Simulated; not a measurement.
# Hg2Bi2Ba2, a composed functional: a self-consistent calculation at fixed positions

Program: an electronic-structure code (development build), plane waves with its own PAW datasets. The cell is a known structure type with other elements put in, at an estimated volume, with no exact symmetry. It was generated, and needn't be a real material.

## Input

Lengths are in Å, energies in eV and positions fractional. Keys for the starting density, mixing and convergence are left out.

```yaml
crystal:
  lattice:
    - [4.89633908, -0.07599481, 0.16573691]
    - [-2.51398345, 4.07175694, -0.02124995]
    - [0.33098328, 0.14209059, 9.74133254]
  atoms:
    - { symbol: Hg, position: [0.317011, 0.657201, 0.763544] }
    - { symbol: Hg, position: [0.694359, 0.348186, 0.249607] }
    - { symbol: Bi, position: [0.339024, 0.659391, 0.251269] }
    - { symbol: Bi, position: [0.691304, 0.357967, 0.749513] }
    - { symbol: Ba, position: [0.952789, 0.96226, 0.01378] }
    - { symbol: Ba, position: [0.990125, 0.01088, 0.487383] }
kpoints:
  mp_grid: { grid: [5, 5, 2], shift: [0.0, 0.0, 0.0] }
magnetization:
  spin_polarized: false
scf:
  occupations: { method: fermi_dirac, width: 0.0943 }
  lower_state_search: "off"
hamiltonian:
  pseudopotentials: { kind: paw }
  xc: { exchange: { rpbe: 0.55, pbe: 0.45 }, correlation: lda }
basis:
  ecutwfc: 420
```

## Result

- Free energy: -64877.8488 eV per cell, -10812.9748 eV per atom (its zero depends on the PAW datasets)
- Energy extrapolated to zero smearing: -64877.7842 eV per cell
- Valence electrons: 90
- k-points at the start of the run: 26
- Spin: not polarised

Electrons near each atom are the smooth valence density's integral over a sphere (radii in Å: Hg 1.40, Bi 1.40, Ba 1.40). The spheres may overlap, only waves up to 11 Å⁻¹ are summed, and the values aren't ionic charges.

| Atom | Electrons |
|---|---|
| Hg 1 | 18.79 |
| Hg 2 | 18.83 |
| Bi 3 | 13.13 |
| Bi 4 | 13.09 |
| Ba 5 | 7.43 |
| Ba 6 | 7.42 |

Long-wave Fourier components of the smooth valence density, as its integral over the cell times exp(-iG·r), in electrons:

| h k l | d, Å | Re | Im |
|---|---|---|---|
| 0 0 1 | 9.721 | 1.51 | -1.54 |
| 0 0 2 | 4.861 | -43.4 | 2.75 |
| 1 -1 0 | 4.242 | -16.2 | 1.79 |
| 1 0 0 | 4.118 | -10.5 | 3.23 |
| 0 1 0 | 4.031 | -19.0 | 1.83 |
| 1 -1 1 | 3.950 | -7.59 | -0.43 |
| 1 0 1 | 3.896 | 9.16 | 0.00 |
| 1 -1 -1 | 3.828 | 6.36 | 1.70 |
| 0 1 1 | 3.766 | -8.94 | 1.23 |
| 1 0 -1 | 3.695 | -10.4 | 0.08 |
| 0 1 -1 | 3.683 | 7.39 | 3.58 |
| 1 -1 2 | 3.266 | 28.3 | -0.97 |
| 1 0 2 | 3.263 | 27.8 | -0.86 |
| 0 0 3 | 3.240 | -3.19 | -1.49 |

This state isn't known to be the ground state.
